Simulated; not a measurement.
# Ca4Ge4Co4, a composed functional: a self-consistent calculation at fixed positions

Program: an electronic-structure code (development build), plane waves with its own PAW datasets. The cell is a known structure type with other elements put in, at an estimated volume. It was generated, and needn't be a real material.

## Input

Lengths are in Å, energies in eV and positions fractional. Keys for the starting density, mixing and convergence are left out.

```yaml
crystal:
  lattice:
    - [6.948955, 0.0, 0.0]
    - [0.0, 4.284092, 0.0]
    - [0.0, 0.0, 7.346508]
  atoms:
    - { symbol: Ca, position: [0.0088, 0.25, 0.6911] }
    - { symbol: Ca, position: [0.4912, 0.75, 0.1911] }
    - { symbol: Ca, position: [0.5088, 0.25, 0.8089] }
    - { symbol: Ca, position: [0.9912, 0.75, 0.3089] }
    - { symbol: Ge, position: [0.1704, 0.25, 0.0788] }
    - { symbol: Ge, position: [0.3296, 0.75, 0.5788] }
    - { symbol: Ge, position: [0.6704, 0.25, 0.4212] }
    - { symbol: Ge, position: [0.8296, 0.75, 0.9212] }
    - { symbol: Co, position: [0.2983, 0.25, 0.4014] }
    - { symbol: Co, position: [0.2017, 0.75, 0.9014] }
    - { symbol: Co, position: [0.7983, 0.25, 0.0986] }
    - { symbol: Co, position: [0.7017, 0.75, 0.5986] }
kpoints:
  mp_grid: { grid: [3, 4, 3], shift: [0.0, 0.0, 0.0] }
magnetization:
  spin_polarized: false
scf:
  occupations: { method: fermi_dirac }
  lower_state_search: "off"
hamiltonian:
  pseudopotentials: { kind: paw }
  xc: { exchange: { slater: 0.45, pbe: 0.55 }, correlation: lyp }
basis:
  ecutwfc: 420
```

## Result

- Free energy: -44470.8496 eV per cell, -3705.9041 eV per atom (its zero depends on the PAW datasets)
- Energy extrapolated to zero smearing: -44470.6402 eV per cell
- Valence electrons: 164
- k-points at the start of the run: 12
- Spin: not polarised

Electrons near each atom are the smooth valence density's integral over a sphere (radii in Å: Ca 1.40, Ge 1.40, Co 1.39). The spheres may overlap, only waves up to 11 Å⁻¹ are summed, and the values aren't ionic charges.

| Atom | Electrons |
|---|---|
| Ca 1 | 8.59 |
| Ca 2 | 8.59 |
| Ca 3 | 8.59 |
| Ca 4 | 8.59 |
| Ge 5 | 13.10 |
| Ge 6 | 13.10 |
| Ge 7 | 13.10 |
| Ge 8 | 13.10 |
| Co 9 | 16.69 |
| Co 10 | 16.69 |
| Co 11 | 16.69 |
| Co 12 | 16.69 |

Long-wave Fourier components of the smooth valence density, as the integral over the cell of the density times exp(-iG·r), in electrons:

| h k l | d, Å | Re | Im |
|---|---|---|---|
| 1 0 1 | 5.048 | 23.9 | 0.00 |
| 1 0 -1 | 5.048 | 23.9 | 0.00 |
| 0 1 1 | 3.701 | -28.2 | 0.00 |
| 0 1 -1 | 3.701 | 28.2 | 0.00 |
| 0 0 2 | 3.673 | 22.1 | 0.00 |
| 2 0 0 | 3.474 | -42.2 | 0.00 |
| 1 1 1 | 3.267 | 10.1 | 0.00 |
| 1 1 -1 | 3.267 | 10.1 | 0.00 |
| 1 -1 1 | 3.267 | -10.1 | 0.00 |
| 1 -1 -1 | 3.267 | -10.1 | 0.00 |
| 1 0 2 | 3.248 | 16.8 | 0.00 |
| 1 0 -2 | 3.248 | -16.8 | 0.00 |
| 2 0 1 | 3.141 | 3.60 | 0.00 |
| 2 0 -1 | 3.141 | -3.60 | 0.00 |

This state isn't known to be the ground state. Spin polarisation was switched off, and a magnetic state may lie much lower.
